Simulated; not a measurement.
# Eu2Ir2, PBE: a self-consistent calculation at fixed positions

Program: an electronic-structure code (development build), plane waves with its own PAW datasets. The cell is a known structure type with other elements put in, at an estimated volume. It was generated, and needn't be a real material.

## Input

Lengths are in Å, energies in eV and positions fractional. Keys for the starting density, mixing and convergence are left out.

```yaml
crystal:
  lattice:
    - [0.0, 2.77854234, 2.77854234]
    - [2.77854234, 0.0, 2.77854234]
    - [5.55708468, 5.55708468, 0.0]
  atoms:
    - { symbol: Eu, position: [0.0, 0.0, 0.0] }
    - { symbol: Eu, position: [0.0, 0.0, 0.5] }
    - { symbol: Ir, position: [0.5, 0.5, 0.25] }
    - { symbol: Ir, position: [0.5, 0.5, 0.75] }
kpoints:
  mp_grid: { grid: [6, 6, 3], shift: [0.0, 0.0, 0.5] }
magnetization:
  spin_polarized: true
scf:
  occupations: { method: fermi_dirac }
hamiltonian:
  pseudopotentials: { kind: paw }
  xc: pbe
basis:
  ecutwfc: 420
```

## Result

- Free energy: -41403.0649 eV per cell, -10350.7662 eV per atom (its zero depends on the PAW datasets)
- Energy extrapolated to zero smearing: -41402.9426 eV per cell
- Valence electrons: 68
- k-points at the start of the run: 56 (the crystal's symmetry wasn't imposed)
- Spin: collinear
- Total spin moment of the cell: about 12.0 μB

Electrons near each atom are the smooth valence density's integral over a sphere (radii in Å: Eu 1.40, Ir 1.40). The spheres may overlap, only waves up to 11 Å⁻¹ are summed, and the values aren't ionic charges. The spin moments are the program's own, from other spheres that don't overlap.

| Atom | Electrons | Spin moment, μB |
|---|---|---|
| Eu 1 | 15.07 | 6.27 |
| Eu 2 | 15.07 | 6.27 |
| Ir 3 | 16.10 | -0.45 |
| Ir 4 | 16.10 | -0.45 |

Long-wave Fourier components of the smooth valence density, as its integral over the cell times exp(-iG·r), in electrons:

| h k l | d, Å | Re | Im |
|---|---|---|---|
| 0 0 2 | 3.208 | -0.89 | 0.00 |
| 0 1 0 | 3.208 | -0.89 | 0.00 |
| 1 0 0 | 3.208 | -0.89 | 0.00 |
| 1 1 2 | 3.208 | -0.89 | 0.00 |
| 0 1 2 | 2.779 | 36.4 | 0.00 |
| 1 0 2 | 2.779 | 36.4 | 0.00 |
| 1 1 0 | 2.779 | 36.4 | 0.00 |
| 0 1 -2 | 1.965 | 22.4 | 0.00 |
| 1 0 -2 | 1.965 | 22.4 | 0.00 |
| 1 1 4 | 1.965 | 22.4 | 0.00 |
| 1 2 2 | 1.965 | 22.4 | 0.00 |
| 1 -1 0 | 1.965 | 22.4 | 0.00 |
| 2 1 2 | 1.965 | 22.4 | 0.00 |
| 1 1 -2 | 1.675 | 0.60 | 0.00 |

This state isn't known to be the ground state.
